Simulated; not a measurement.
# Sb6Rh2, a composed functional: a self-consistent calculation at fixed positions

Program: an electronic-structure code (development build), plane waves with its own PAW datasets. The cell is a known structure type with other elements put in, at an estimated volume. It was generated, and needn't be a real material.

## Input

Lengths are in Å, energies in eV and positions fractional. Keys for the starting density, mixing and convergence are left out.

```yaml
crystal:
  lattice:
    - [3.077457, 5.327362, 0.0]
    - [3.077457, -5.327362, 0.0]
    - [2.051365, 0.0, -5.890707]
  atoms:
    - { symbol: Sb, position: [0.226, 0.226, 0.781] }
    - { symbol: Sb, position: [0.774, 0.774, 0.219] }
    - { symbol: Sb, position: [0.425, 0.075, 0.219] }
    - { symbol: Sb, position: [0.925, 0.575, 0.781] }
    - { symbol: Sb, position: [0.575, 0.925, 0.781] }
    - { symbol: Sb, position: [0.075, 0.425, 0.219] }
    - { symbol: Rh, position: [0.167, 0.833, 0.0] }
    - { symbol: Rh, position: [0.833, 0.167, 0.0] }
kpoints:
  mp_grid: { grid: [4, 4, 3], shift: [0.0, 0.0, 0.0] }
magnetization:
  spin_polarized: false
scf:
  occupations: { method: fermi_dirac }
  lower_state_search: "off"
hamiltonian:
  pseudopotentials: { kind: paw }
  xc: { exchange: r2scan, correlation: pbe }
basis:
  ecutwfc: 500
```

## Result

- Free energy: -51816.2994 eV per cell, -6477.0374 eV per atom (its zero depends on the PAW datasets)
- Energy extrapolated to zero smearing: -51816.2321 eV per cell
- Valence electrons: 124
- k-points at the start of the run: 17
- Spin: not polarised

Electrons near each atom are the smooth valence density's integral over a sphere (radii in Å: Sb 1.40, Rh 1.40). The spheres may overlap, only waves up to 11 Å⁻¹ are summed, and the values aren't ionic charges.

| Atom | Electrons |
|---|---|
| Sb 1 | 13.28 |
| Sb 2 | 13.28 |
| Sb 3 | 13.30 |
| Sb 4 | 13.30 |
| Sb 5 | 13.30 |
| Sb 6 | 13.30 |
| Rh 7 | 17.47 |
| Rh 8 | 17.47 |

Long-wave Fourier components of the smooth valence density, as its integral over the cell times exp(-iG·r), in electrons:

| h k l | d, Å | Re | Im |
|---|---|---|---|
| 0 0 1 | 5.891 | 44.6 | 0.00 |
| 1 -1 0 | 5.327 | -18.9 | 0.00 |
| 0 1 0 | 5.103 | 17.9 | 0.00 |
| 1 0 0 | 5.103 | 17.9 | 0.00 |
| 0 1 1 | 4.564 | 16.3 | 0.00 |
| 1 0 1 | 4.564 | 16.3 | 0.00 |
| 1 -1 1 | 3.951 | -13.8 | 0.00 |
| 1 -1 -1 | 3.951 | -13.8 | 0.00 |
| 0 1 -1 | 3.401 | 11.0 | 0.00 |
| 1 0 -1 | 3.401 | 11.0 | 0.00 |
| 1 1 1 | 3.032 | 17.0 | 0.00 |
| 1 -2 0 | 3.031 | -19.3 | 0.00 |
| 2 -1 0 | 3.031 | -19.3 | 0.00 |
| 0 1 2 | 2.946 | 8.81 | 0.00 |

This state isn't known to be the ground state.
